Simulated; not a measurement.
# Ir4Hf4, a composed functional: a self-consistent calculation at fixed positions

Program: an electronic-structure code (development build), plane waves with its own PAW datasets. The cell is a known structure type with other elements put in, at an estimated volume. It was generated, and needn't be a real material.

## Input

Lengths are in Å, energies in eV and positions fractional. Keys for the starting density, mixing and convergence are left out.

```yaml
crystal:
  lattice:
    - [6.90005939, 0.0, 0.0]
    - [0.0, 3.7780553, 0.0]
    - [0.0, 0.0, 5.23138469]
  atoms:
    - { symbol: Ir, position: [0.04, 0.25, 0.63] }
    - { symbol: Ir, position: [0.46, 0.75, 0.13] }
    - { symbol: Ir, position: [0.54, 0.25, 0.87] }
    - { symbol: Ir, position: [0.96, 0.75, 0.37] }
    - { symbol: Hf, position: [0.178, 0.25, 0.124] }
    - { symbol: Hf, position: [0.322, 0.75, 0.624] }
    - { symbol: Hf, position: [0.678, 0.25, 0.376] }
    - { symbol: Hf, position: [0.822, 0.75, 0.876] }
kpoints:
  mp_grid: { grid: [3, 5, 4], shift: [0.5, 0.5, 0.5] }
magnetization:
  spin_polarized: false
scf:
  occupations: { method: fermi_dirac, width: 0.0947 }
  lower_state_search: "off"
hamiltonian:
  pseudopotentials: { kind: paw }
  xc: { exchange: { rpbe: 0.83, pbe: 0.17 }, correlation: pbesol }
basis:
  ecutwfc: 420
```

## Result

- Free energy: -110833.9193 eV per cell, -13854.2399 eV per atom (its zero depends on the PAW datasets)
- Energy extrapolated to zero smearing: -110833.8141 eV per cell
- Valence electrons: 172
- k-points at the start of the run: 12
- Spin: not polarised

Electrons near each atom are the smooth valence density's integral over a sphere (radii in Å: Ir 1.40, Hf 1.40). The spheres may overlap, only waves up to 11 Å⁻¹ are summed, and the values aren't ionic charges.

| Atom | Electrons |
|---|---|
| Ir 1 | 16.65 |
| Ir 2 | 16.65 |
| Ir 3 | 16.65 |
| Ir 4 | 16.65 |
| Hf 5 | 24.21 |
| Hf 6 | 24.21 |
| Hf 7 | 24.21 |
| Hf 8 | 24.21 |

Long-wave Fourier components of the smooth valence density, as its integral over the cell times exp(-iG·r), in electrons:

| h k l | d, Å | Re | Im |
|---|---|---|---|
| 1 0 1 | 4.169 | -8.03 | 0.00 |
| 1 0 -1 | 4.169 | -8.03 | 0.00 |
| 2 0 0 | 3.450 | -7.21 | 0.00 |
| 0 1 1 | 3.063 | -19.7 | 0.00 |
| 0 1 -1 | 3.063 | 19.7 | 0.00 |
| 2 0 1 | 2.880 | -23.8 | 0.00 |
| 2 0 -1 | 2.880 | 23.8 | 0.00 |
| 1 1 1 | 2.799 | -36.1 | 0.00 |
| 1 1 -1 | 2.799 | -36.1 | 0.00 |
| 1 -1 1 | 2.799 | 36.1 | 0.00 |
| 1 -1 -1 | 2.799 | 36.1 | 0.00 |
| 0 0 2 | 2.616 | -1.60 | 0.00 |
| 2 1 0 | 2.548 | -64.5 | 0.00 |
| 2 -1 0 | 2.548 | 64.5 | 0.00 |

This state isn't known to be the ground state.
